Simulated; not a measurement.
# Cu3SrH4, BLYP: a self-consistent calculation at fixed positions

Program: an electronic-structure code (development build), plane waves with its own PAW datasets. The cell is a known structure type with other elements put in, at an estimated volume. It was generated, and needn't be a real material.

## Input

Lengths are in Å, energies in eV and positions fractional. Keys for the starting density, mixing and convergence are left out.

```yaml
crystal:
  lattice:
    - [0.0, 5.372617, 0.0]
    - [5.362849, -2.686309, 0.0]
    - [0.0, 0.0, -3.829211]
  atoms:
    - { symbol: Cu, position: [0.2521, 0.5042, 0.0] }
    - { symbol: Cu, position: [0.7479, 0.4958, 0.0] }
    - { symbol: Sr, position: [0.5, 0.0, 0.0] }
    - { symbol: H, position: [0.3721, 0.2528, 0.0] }
    - { symbol: H, position: [0.6279, 0.7472, 0.0] }
    - { symbol: H, position: [0.8807, 0.2528, 0.0] }
    - { symbol: H, position: [0.1193, 0.7472, 0.0] }
    - { symbol: Cu, position: [0.0, 0.0, 0.0] }
kpoints:
  mp_grid: { grid: [4, 4, 5], shift: [0.0, 0.0, 0.5] }
magnetization:
  spin_polarized: false
scf:
  occupations: { method: fermi_dirac, width: 0.0228 }
  lower_state_search: "off"
hamiltonian:
  pseudopotentials: { kind: paw }
  xc: blyp
basis:
  ecutwfc: 420
```

## Result

- Free energy: -23517.8078 eV per cell, -2939.7260 eV per atom (its zero depends on the PAW datasets)
- Energy extrapolated to zero smearing: -23517.8035 eV per cell
- Valence electrons: 71
- k-points at the start of the run: 21
- Spin: not polarised

Electrons near each atom are the smooth valence density's integral over a sphere (radii in Å: Cu 1.40, Sr 1.40, H 0.66). The spheres may overlap, only waves up to 11 Å⁻¹ are summed, and the values aren't ionic charges.

| Atom | Electrons |
|---|---|
| Cu 1 | 18.50 |
| Cu 2 | 18.50 |
| Sr 3 | 8.60 |
| H 4 | 0.71 |
| H 5 | 0.71 |
| H 6 | 0.71 |
| H 7 | 0.71 |
| Cu 8 | 18.60 |

Long-wave Fourier components of the smooth valence density, as its integral over the cell times exp(-iG·r), in electrons:

| h k l | d, Å | Re | Im |
|---|---|---|---|
| 0 1 0 | 5.363 | -9.97 | 0.00 |
| 1 -1 0 | 4.804 | 9.65 | 0.00 |
| 1 0 0 | 4.804 | 9.65 | 0.00 |
| 0 0 1 | 3.829 | 57.4 | 0.00 |
| 0 1 1 | 3.116 | -9.74 | 0.00 |
| 0 1 -1 | 3.116 | -9.74 | 0.00 |
| 1 0 1 | 2.994 | 9.33 | 0.00 |
| 1 0 -1 | 2.994 | 9.33 | 0.00 |
| 1 -1 1 | 2.994 | 9.33 | 0.00 |
| 1 -1 -1 | 2.994 | 9.33 | 0.00 |
| 1 -2 0 | 2.976 | 11.2 | 0.00 |
| 1 1 0 | 2.976 | 11.2 | 0.00 |
| 2 -1 0 | 2.686 | 42.6 | 0.00 |
| 0 2 0 | 2.681 | 42.5 | 0.00 |

This state isn't known to be the ground state.
